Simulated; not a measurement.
# CsF6Bi, a composed functional: a self-consistent calculation at fixed positions

Program: an electronic-structure code (development build), plane waves with its own PAW datasets. The cell is strained, with displaced atoms. It was generated, and needn't be a real material.

## Input

Lengths are in Å, energies in eV and positions fractional. Keys for the starting density, mixing and convergence are left out.

```yaml
crystal:
  lattice:
    - [3.973352, 2.219294, 2.737601]
    - [-3.944369, 2.249792, 2.670619]
    - [0.040904, -4.489747, 2.721251]
  atoms:
    - { symbol: Cs, position: [0.503063, 0.494969, 0.501714] }
    - { symbol: F, position: [0.719985, 0.785651, 0.105112] }
    - { symbol: F, position: [0.109155, 0.72014, 0.789117] }
    - { symbol: F, position: [0.790192, 0.100606, 0.719367] }
    - { symbol: F, position: [0.287584, 0.209692, 0.889795] }
    - { symbol: F, position: [0.895765, 0.283863, 0.221696] }
    - { symbol: F, position: [0.204001, 0.900385, 0.288082] }
    - { symbol: Bi, position: [0.996938, 0.996043, 0.001116] }
kpoints:
  mp_grid: { grid: [2, 2, 2], shift: [0, 0, 0] }
magnetization:
  spin_polarized: false
scf:
  occupations: { method: fermi_dirac }
hamiltonian:
  pseudopotentials: { kind: paw }
  xc: { preset: r2scan0, exx: 0.142 }
basis:
  ecutwfc: 500
```

## Result

The hybrid ran on the mesh above. Its free energy and density were then corrected to a 4×4×4 mesh, by adding the change that an r2SCAN run showed between the two meshes.

- Free energy: -22953.8644 eV per cell, -2869.2330 eV per atom (its zero depends on the PAW datasets)
- Valence electrons: 66
- k-points at the start of the run: 8
- Spin: not polarised

Electrons near each atom are the smooth valence density's integral over a sphere (radii in Å: Cs 1.40, F 0.96, Bi 1.40). The spheres may overlap, only waves up to 11 Å⁻¹ are summed, and the values aren't ionic charges.

| Atom | Electrons |
|---|---|
| Cs 1 | 6.69 |
| F 2 | 6.80 |
| F 3 | 6.79 |
| F 4 | 6.77 |
| F 5 | 6.76 |
| F 6 | 6.76 |
| F 7 | 6.77 |
| Bi 8 | 13.77 |

Long-wave Fourier components of the smooth valence density, as the integral over the cell of the density times exp(-iG·r), in electrons:

| h k l | d, Å | Re | Im |
|---|---|---|---|
| 1 0 0 | 5.247 | 16.3 | 0.28 |
| 0 0 1 | 5.194 | 15.4 | 0.12 |
| 0 1 0 | 5.192 | 16.4 | 0.11 |
| 1 -1 0 | 3.958 | 11.6 | -0.78 |
| 0 1 -1 | 3.914 | 11.0 | 0.54 |
| 1 0 -1 | 3.888 | 9.91 | 0.94 |
| 1 0 1 | 3.522 | 15.4 | -0.46 |
| 1 1 0 | 3.471 | 15.4 | 0.52 |
| 0 1 1 | 3.470 | 14.9 | 0.94 |
| 1 -1 1 | 3.174 | 11.6 | -0.32 |
| 1 -1 -1 | 3.123 | 11.8 | 0.09 |
| 1 1 -1 | 3.101 | 11.6 | 0.83 |
| 1 1 1 | 2.709 | -19.4 | 0.76 |
| 2 0 0 | 2.623 | -6.75 | 0.22 |

This state isn't known to be the ground state.
